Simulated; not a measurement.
# O6TaYSc2, HSE06: a self-consistent calculation at fixed positions

Program: an electronic-structure code (development build), plane waves with its own PAW datasets. The cell is a known structure type with other elements put in, at an estimated volume. It was generated, and needn't be a real material.

## Input

Lengths are in Å, energies in eV and positions fractional. Keys for the starting density, mixing and convergence are left out.

```yaml
crystal:
  lattice:
    - [0.0, 5.457758, 0.0]
    - [5.457758, 0.0, 0.0]
    - [2.728879, 2.728879, -3.87063]
  atoms:
    - { symbol: O, position: [0.278, 0.242, 0.0] }
    - { symbol: O, position: [0.242, 0.722, 0.0] }
    - { symbol: O, position: [0.722, 0.758, 0.0] }
    - { symbol: O, position: [0.758, 0.278, 0.0] }
    - { symbol: Ta, position: [0.5, 0.5, 0.0] }
    - { symbol: O, position: [0.269, 0.269, 0.462] }
    - { symbol: O, position: [0.731, 0.731, 0.538] }
    - { symbol: "Y", position: [0.0, 0.0, 0.0] }
    - { symbol: Sc, position: [0.75, 0.25, 0.5] }
    - { symbol: Sc, position: [0.25, 0.75, 0.5] }
kpoints:
  mp_grid: { grid: [2, 2, 3], shift: [0, 0, 0] }
magnetization:
  spin_polarized: false
scf:
  occupations: { method: methfessel_paxton, width: 0.2435 }
hamiltonian:
  pseudopotentials: { kind: paw }
  xc: hse06
basis:
  ecutwfc: 420
```

## Result

The hybrid ran on the mesh above. Its free energy and density were then corrected to a 4×4×5 mesh, by adding the change that a PBE run showed between the two meshes.

- Free energy: -21465.3348 eV per cell, -2146.5335 eV per atom (its zero depends on the PAW datasets)
- Valence electrons: 82
- k-points at the start of the run: 8
- Spin: not polarised

Electrons near each atom are the smooth valence density's integral over a sphere (radii in Å: O 0.95, Ta 1.40, Y 1.40, Sc 1.40). The spheres may overlap, only waves up to 11 Å⁻¹ are summed, and the values aren't ionic charges.

| Atom | Electrons |
|---|---|
| O 1 | 5.92 |
| O 2 | 5.92 |
| O 3 | 5.92 |
| O 4 | 5.92 |
| Ta 5 | 13.73 |
| O 6 | 5.95 |
| O 7 | 5.95 |
| Y 8 | 10.13 |
| Sc 9 | 9.21 |
| Sc 10 | 9.21 |

Long-wave Fourier components of the smooth valence density, as its integral over the cell times exp(-iG·r), in electrons:

| h k l | d, Å | Re | Im |
|---|---|---|---|
| 0 1 0 | 4.461 | -4.09 | 0.00 |
| 0 1 1 | 4.461 | -4.10 | 0.00 |
| 1 0 0 | 4.461 | -4.09 | 0.00 |
| 1 0 1 | 4.461 | -4.10 | 0.00 |
| 0 0 1 | 3.871 | 10.8 | 0.00 |
| 1 1 1 | 3.859 | 10.3 | 0.00 |
| 1 -1 0 | 3.859 | 10.3 | 0.00 |
| 1 1 0 | 2.733 | 13.7 | 0.00 |
| 1 1 2 | 2.733 | 13.7 | 0.00 |
| 1 -1 1 | 2.733 | 13.7 | 0.00 |
| 1 -1 -1 | 2.733 | 13.7 | 0.00 |
| 0 2 1 | 2.729 | 14.2 | 0.00 |
| 2 0 1 | 2.729 | 14.2 | 0.00 |
| 0 1 2 | 2.333 | 0.91 | 0.00 |

This state isn't known to be the ground state.
